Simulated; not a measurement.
# Se6Al4, PBE: a self-consistent calculation at fixed positions

Program: an electronic-structure code (development build), plane waves with its own PAW datasets. The cell is strained, with displaced atoms. It was generated, and needn't be a real material.

## Input

Lengths are in Å, energies in eV and positions fractional. Keys for the starting density, mixing and convergence are left out.

```yaml
crystal:
  lattice:
    - [0.078106, 6.955694, 0.089771]
    - [5.996864, -3.41007, -0.044092]
    - [3.907012, -0.039725, -6.472416]
  atoms:
    - { symbol: Se, position: [0.751812, 0.341352, 0.008159] }
    - { symbol: Se, position: [0.565944, 0.316053, 0.496265] }
    - { symbol: Se, position: [0.118186, 0.033373, 0.980463] }
    - { symbol: Se, position: [0.92139, 0.0158, 0.487364] }
    - { symbol: Se, position: [0.413166, 0.664918, 0.00486] }
    - { symbol: Se, position: [0.229522, 0.65723, 0.519589] }
    - { symbol: Al, position: [0.449373, 0.099265, 0.876134] }
    - { symbol: Al, position: [0.621436, 0.080705, 0.365971] }
    - { symbol: Al, position: [0.152939, 0.468724, 0.848777] }
    - { symbol: Al, position: [0.288171, 0.414581, 0.391897] }
kpoints:
  mp_grid: { grid: [3, 4, 3], shift: [0.0, 0.0, 0.0] }
magnetization:
  spin_polarized: false
scf:
  occupations: { method: fermi_dirac }
  lower_state_search: "off"
hamiltonian:
  pseudopotentials: { kind: paw }
  xc: pbe
basis:
  ecutwfc: 420
```

## Result

- Free energy: -34971.4681 eV per cell, -3497.1468 eV per atom (its zero depends on the PAW datasets)
- Energy extrapolated to zero smearing: -34971.4678 eV per cell
- Valence electrons: 108
- k-points at the start of the run: 19
- Spin: not polarised

Electrons near each atom are the smooth valence density's integral over a sphere (radii in Å: Se 1.40, Al 1.40). The spheres may overlap, only waves up to 11 Å⁻¹ are summed, and the values aren't ionic charges.

| Atom | Electrons |
|---|---|
| Se 1 | 15.11 |
| Se 2 | 15.19 |
| Se 3 | 15.11 |
| Se 4 | 15.02 |
| Se 5 | 15.11 |
| Se 6 | 15.24 |
| Al 7 | 2.26 |
| Al 8 | 2.18 |
| Al 9 | 2.37 |
| Al 10 | 2.13 |

Long-wave Fourier components of the smooth valence density, as its integral over the cell times exp(-iG·r), in electrons:

| h k l | d, Å | Re | Im |
|---|---|---|---|
| 0 0 1 | 6.471 | -0.20 | 1.17 |
| 1 0 0 | 5.857 | -2.34 | -6.98 |
| 0 1 1 | 5.733 | -3.58 | 0.15 |
| 1 -1 0 | 5.683 | -2.80 | 1.24 |
| 0 1 0 | 5.166 | -0.40 | -7.96 |
| 1 -1 -1 | 5.114 | -1.10 | -0.72 |
| 1 0 1 | 5.083 | 2.85 | -0.11 |
| 1 0 -1 | 3.853 | -6.71 | -2.88 |
| 0 1 2 | 3.749 | 4.38 | 2.60 |
| 1 -1 1 | 3.741 | 1.08 | -1.77 |
| 1 1 1 | 3.515 | -1.30 | -43.6 |
| 2 -1 0 | 3.476 | 31.5 | 1.23 |
| 1 -2 -1 | 3.449 | 2.36 | -35.7 |
| 0 1 -1 | 3.292 | 0.21 | 0.02 |

This state isn't known to be the ground state.
